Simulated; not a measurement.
# IrZrKF3V, a composed functional: a self-consistent calculation at fixed positions

Program: an electronic-structure code (development build), plane waves with its own PAW datasets. The cell is a stack of two films. It was generated, and needn't be a real material.

## Input

Lengths are in Å, energies in eV and positions fractional. Keys for the starting density, mixing and convergence are left out.

```yaml
crystal:
  lattice:
    - [3.648154, -0.016946, -0.008664]
    - [0.016946, -3.643648, 0.021096]
    - [-0.019777, -0.048156, 8.28015]
  atoms:
    - { symbol: Ir, position: [0.199478, 0.131336, 0.073989] }
    - { symbol: Zr, position: [0.683845, 0.633893, 0.220281] }
    - { symbol: K, position: [0.27132, 0.362299, 0.495256] }
    - { symbol: F, position: [0.768265, 0.366283, 0.803793] }
    - { symbol: F, position: [0.281386, 0.859493, 0.80628] }
    - { symbol: F, position: [0.764351, 0.86454, 0.490783] }
    - { symbol: V, position: [0.76563, 0.861693, 0.80475] }
kpoints:
  mp_grid: { grid: [5, 5, 2], shift: [0.0, 0.0, 0.0] }
magnetization:
  spin_polarized: false
scf:
  occupations: { method: fermi_dirac }
  lower_state_search: "off"
hamiltonian:
  pseudopotentials: { kind: paw }
  xc: { exchange: rpw86, correlation: pbe }
basis:
  ecutwfc: 420
```

## Result

- Free energy: -23172.1598 eV per cell, -3310.3085 eV per atom (its zero depends on the PAW datasets)
- Energy extrapolated to zero smearing: -23172.0424 eV per cell
- Valence electrons: 72
- k-points at the start of the run: 26
- Spin: not polarised

Electrons near each atom are the smooth valence density's integral over a sphere (radii in Å: Ir 1.40, Zr 1.40, K 1.40, F 0.96, V 1.40). The spheres may overlap, only waves up to 11 Å⁻¹ are summed, and the values aren't ionic charges.

| Atom | Electrons |
|---|---|
| Ir 1 | 15.81 |
| Zr 2 | 9.97 |
| K 3 | 7.96 |
| F 4 | 6.83 |
| F 5 | 6.84 |
| F 6 | 6.70 |
| V 7 | 13.59 |

Long-wave Fourier components of the smooth valence density, as its integral over the cell times exp(-iG·r), in electrons:

| h k l | d, Å | Re | Im |
|---|---|---|---|
| 0 0 1 | 8.280 | 9.98 | 5.74 |
| 0 0 2 | 4.140 | -4.51 | 1.86 |
| 1 0 0 | 3.648 | 0.99 | 4.95 |
| 0 1 0 | 3.643 | 9.27 | 4.06 |
| 0 1 1 | 3.349 | 2.18 | 2.07 |
| 1 0 -1 | 3.344 | 10.1 | -6.84 |
| 1 0 1 | 3.332 | -4.33 | -3.99 |
| 0 1 -1 | 3.321 | 12.7 | -9.91 |
| 0 0 3 | 2.760 | -26.9 | -15.0 |
| 0 1 2 | 2.751 | -4.48 | -12.0 |
| 1 0 -2 | 2.744 | 13.6 | -13.8 |
| 1 0 2 | 2.730 | -7.11 | -16.2 |
| 0 1 -2 | 2.719 | 11.7 | -11.4 |
| 1 1 0 | 2.590 | -11.3 | -7.04 |

This state isn't known to be the ground state.
